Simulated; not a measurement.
# Bi2S6Ta2, PBE: a self-consistent calculation at fixed positions

Program: an electronic-structure code (development build), plane waves with its own PAW datasets. The cell is a known structure type with other elements put in, then strained and with its atoms displaced. It was generated, and needn't be a real material.

## Input

Lengths are in Å, energies in eV and positions fractional. Keys for the starting density, mixing and convergence are left out.

```yaml
crystal:
  lattice:
    - [3.625771, -0.035716, -0.05638]
    - [1.887274, -7.277842, -0.066581]
    - [0.129423, -0.042312, -7.83234]
  atoms:
    - { symbol: Bi, position: [0.022217, 0.991489, 0.746093] }
    - { symbol: Bi, position: [0.945332, 0.029489, 0.26846] }
    - { symbol: S, position: [0.863856, 0.229551, 0.008931] }
    - { symbol: S, position: [0.055446, 0.775425, 0.534259] }
    - { symbol: S, position: [0.735261, 0.611781, 0.840168] }
    - { symbol: S, position: [0.362678, 0.355846, 0.378056] }
    - { symbol: Ta, position: [0.286741, 0.487851, 0.97331] }
    - { symbol: Ta, position: [0.688008, 0.52655, 0.504749] }
    - { symbol: S, position: [0.689469, 0.63392, 0.217586] }
    - { symbol: S, position: [0.359609, 0.3091, 0.66223] }
kpoints:
  mp_grid: { grid: [5, 3, 3], shift: [0.0, 0.0, 0.5] }
magnetization:
  spin_polarized: false
scf:
  occupations: { method: fermi_dirac, width: 0.1097 }
  lower_state_search: "off"
hamiltonian:
  pseudopotentials: { kind: paw }
  xc: pbe
basis:
  ecutwfc: 420
```

## Result

- Free energy: -50070.7404 eV per cell, -5007.0740 eV per atom (its zero depends on the PAW datasets)
- Energy extrapolated to zero smearing: -50070.6277 eV per cell
- Valence electrons: 92
- k-points at the start of the run: 23
- Spin: not polarised

Electrons near each atom are the smooth valence density's integral over a sphere (radii in Å: Bi 1.40, S 1.32, Ta 1.40). The spheres may overlap, only waves up to 11 Å⁻¹ are summed, and the values aren't ionic charges.

| Atom | Electrons |
|---|---|
| Bi 1 | 12.88 |
| Bi 2 | 12.75 |
| S 3 | 5.49 |
| S 4 | 5.61 |
| S 5 | 5.71 |
| S 6 | 5.63 |
| Ta 7 | 11.26 |
| Ta 8 | 11.41 |
| S 9 | 5.35 |
| S 10 | 5.44 |

Long-wave Fourier components of the smooth valence density, as its integral over the cell times exp(-iG·r), in electrons:

| h k l | d, Å | Re | Im |
|---|---|---|---|
| 0 0 1 | 7.829 | -4.57 | 3.27 |
| 0 1 0 | 7.259 | -7.44 | -2.38 |
| 0 1 1 | 5.350 | -3.24 | -5.10 |
| 0 1 -1 | 5.296 | 0.61 | -3.14 |
| 0 0 2 | 3.914 | -2.83 | 4.46 |
| 0 2 0 | 3.629 | 23.7 | -4.71 |
| 1 1 0 | 3.532 | 19.8 | 2.17 |
| 1 0 0 | 3.500 | 12.3 | 4.17 |
| 0 1 2 | 3.460 | -27.2 | -3.36 |
| 0 1 -2 | 3.431 | -28.1 | 2.74 |
| 0 2 1 | 3.306 | -3.71 | -2.34 |
| 0 2 -1 | 3.280 | 5.24 | -4.17 |
| 1 1 1 | 3.261 | -1.00 | 3.78 |
| 1 0 1 | 3.229 | 7.04 | -4.17 |

This state isn't known to be the ground state.
